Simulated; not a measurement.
# H6Hg6N24, PBEsol: a self-consistent calculation at fixed positions

Program: an electronic-structure code (development build), plane waves with its own PAW datasets. The cell is a slab in vacuum. It was generated, and needn't be a real material.

## Input

Lengths are in Å, energies in eV and positions fractional. Keys for the starting density, mixing and convergence are left out.

```yaml
crystal:
  lattice:
    - [7.739332, 0.0, 0.0]
    - [-0.778693, -6.167187, 0.0]
    - [0.0, 0.0, 17.795529]
  atoms:
    - { symbol: H, position: [0.941019, 0.787262, 0.097149] }
    - { symbol: H, position: [0.481464, 0.481678, 0.262752] }
    - { symbol: H, position: [0.037007, 0.120887, 0.42915] }
    - { symbol: H, position: [0.496275, 0.77294, 0.120196] }
    - { symbol: H, position: [0.054305, 0.428933, 0.289691] }
    - { symbol: H, position: [0.603556, 0.070317, 0.453449] }
    - { symbol: Hg, position: [0.204759, 0.286827, 0.104481] }
    - { symbol: Hg, position: [0.76726, 0.946402, 0.274515] }
    - { symbol: Hg, position: [0.295847, 0.613915, 0.44383] }
    - { symbol: Hg, position: [0.719798, 0.28649, 0.107411] }
    - { symbol: Hg, position: [0.254513, 0.939021, 0.27419] }
    - { symbol: Hg, position: [0.804416, 0.594944, 0.444045] }
    - { symbol: "N", position: [0.034224, 0.054379, 0.057937] }
    - { symbol: "N", position: [0.567466, 0.725779, 0.234126] }
    - { symbol: "N", position: [0.133406, 0.396835, 0.394171] }
    - { symbol: "N", position: [0.730528, 0.591477, 0.099147] }
    - { symbol: "N", position: [0.265971, 0.2834, 0.276699] }
    - { symbol: "N", position: [0.796534, 0.938816, 0.434631] }
    - { symbol: "N", position: [0.416112, 0.504787, 0.151852] }
    - { symbol: "N", position: [0.93833, 0.163383, 0.319719] }
    - { symbol: "N", position: [0.490627, 0.813719, 0.49082] }
    - { symbol: "N", position: [0.697927, 0.979739, 0.10888] }
    - { symbol: "N", position: [0.258091, 0.639581, 0.279293] }
    - { symbol: "N", position: [0.785442, 0.272173, 0.451226] }
    - { symbol: "N", position: [0.437708, 0.188579, 0.010317] }
    - { symbol: "N", position: [0.995323, 0.862298, 0.18112] }
    - { symbol: "N", position: [0.528358, 0.518898, 0.357699] }
    - { symbol: "N", position: [0.067416, 0.630226, 0.069937] }
    - { symbol: "N", position: [0.606614, 0.29798, 0.235814] }
    - { symbol: "N", position: [0.155879, 0.953584, 0.404697] }
    - { symbol: "N", position: [0.438625, 0.71783, 0.028322] }
    - { symbol: "N", position: [0.980028, 0.379953, 0.197439] }
    - { symbol: "N", position: [0.517354, 0.027381, 0.368549] }
    - { symbol: "N", position: [0.354919, 0.929381, 0.141694] }
    - { symbol: "N", position: [0.900603, 0.588672, 0.317222] }
    - { symbol: "N", position: [0.469756, 0.261062, 0.47955] }
kpoints:
  mp_grid: { grid: [3, 3, 1], shift: [0.5, 0.0, 0.0] }
magnetization:
  spin_polarized: false
scf:
  occupations: { method: fermi_dirac, width: 0.0936 }
  lower_state_search: "off"
hamiltonian:
  pseudopotentials: { kind: paw }
  xc: pbesol
basis:
  ecutwfc: 420
```

## Result

- Free energy: -91069.6988 eV per cell, -2529.7139 eV per atom (its zero depends on the PAW datasets)
- Energy extrapolated to zero smearing: -91069.1531 eV per cell
- Valence electrons: 246
- k-points at the start of the run: 5
- Spin: not polarised

Electrons near each atom are the smooth valence density's integral over a sphere (radii in Å: H 0.66, Hg 1.40, N 1.02). The spheres may overlap, only waves up to 11 Å⁻¹ are summed, and the values aren't ionic charges.

| Atom | Electrons |
|---|---|
| H 1 | 0.47 |
| H 2 | 0.44 |
| H 3 | 0.44 |
| H 4 | 0.44 |
| H 5 | 0.41 |
| H 6 | 0.44 |
| Hg 7 | 18.63 |
| Hg 8 | 18.77 |
| Hg 9 | 18.85 |
| Hg 10 | 19.04 |
| Hg 11 | 18.84 |
| Hg 12 | 18.66 |
| N 13 | 4.30 |
| N 14 | 4.33 |
| N 15 | 4.40 |
| N 16 | 4.41 |
| N 17 | 4.25 |
| N 18 | 4.27 |
| N 19 | 4.25 |
| N 20 | 4.38 |
| N 21 | 4.33 |
| N 22 | 4.42 |
| N 23 | 4.47 |
| N 24 | 4.35 |
| N 25 | 4.06 |
| N 26 | 4.17 |
| N 27 | 4.14 |
| N 28 | 4.13 |
| N 29 | 4.16 |
| N 30 | 4.23 |
| N 31 | 4.02 |
| N 32 | 4.15 |
| N 33 | 4.13 |
| N 34 | 4.16 |
| N 35 | 4.18 |
| N 36 | 4.08 |

Long-wave Fourier components of the smooth valence density, as its integral over the cell times exp(-iG·r), in electrons:

| h k l | d, Å | Re | Im |
|---|---|---|---|
| 0 0 1 | 17.796 | -14.6 | -155 |
| 0 0 2 | 8.898 | 3.97 | 0.48 |
| 1 0 0 | 7.678 | -6.29 | -0.59 |
| 1 0 1 | 7.050 | 1.11 | -6.13 |
| 1 0 -1 | 7.050 | 2.33 | -1.87 |
| 0 1 0 | 6.167 | -2.49 | 0.28 |
| 0 0 3 | 5.932 | -16.8 | -56.0 |
| 0 1 1 | 5.827 | 11.2 | -45.9 |
| 0 1 -1 | 5.827 | 12.2 | -23.9 |
| 1 0 2 | 5.813 | -5.89 | 3.88 |
| 1 0 -2 | 5.813 | -10.1 | 0.58 |
| 1 -1 0 | 5.132 | -2.33 | 7.10 |
| 0 1 2 | 5.069 | -67.6 | -2.93 |
| 0 1 -2 | 5.069 | -1.73 | -2.88 |

This state isn't known to be the ground state.
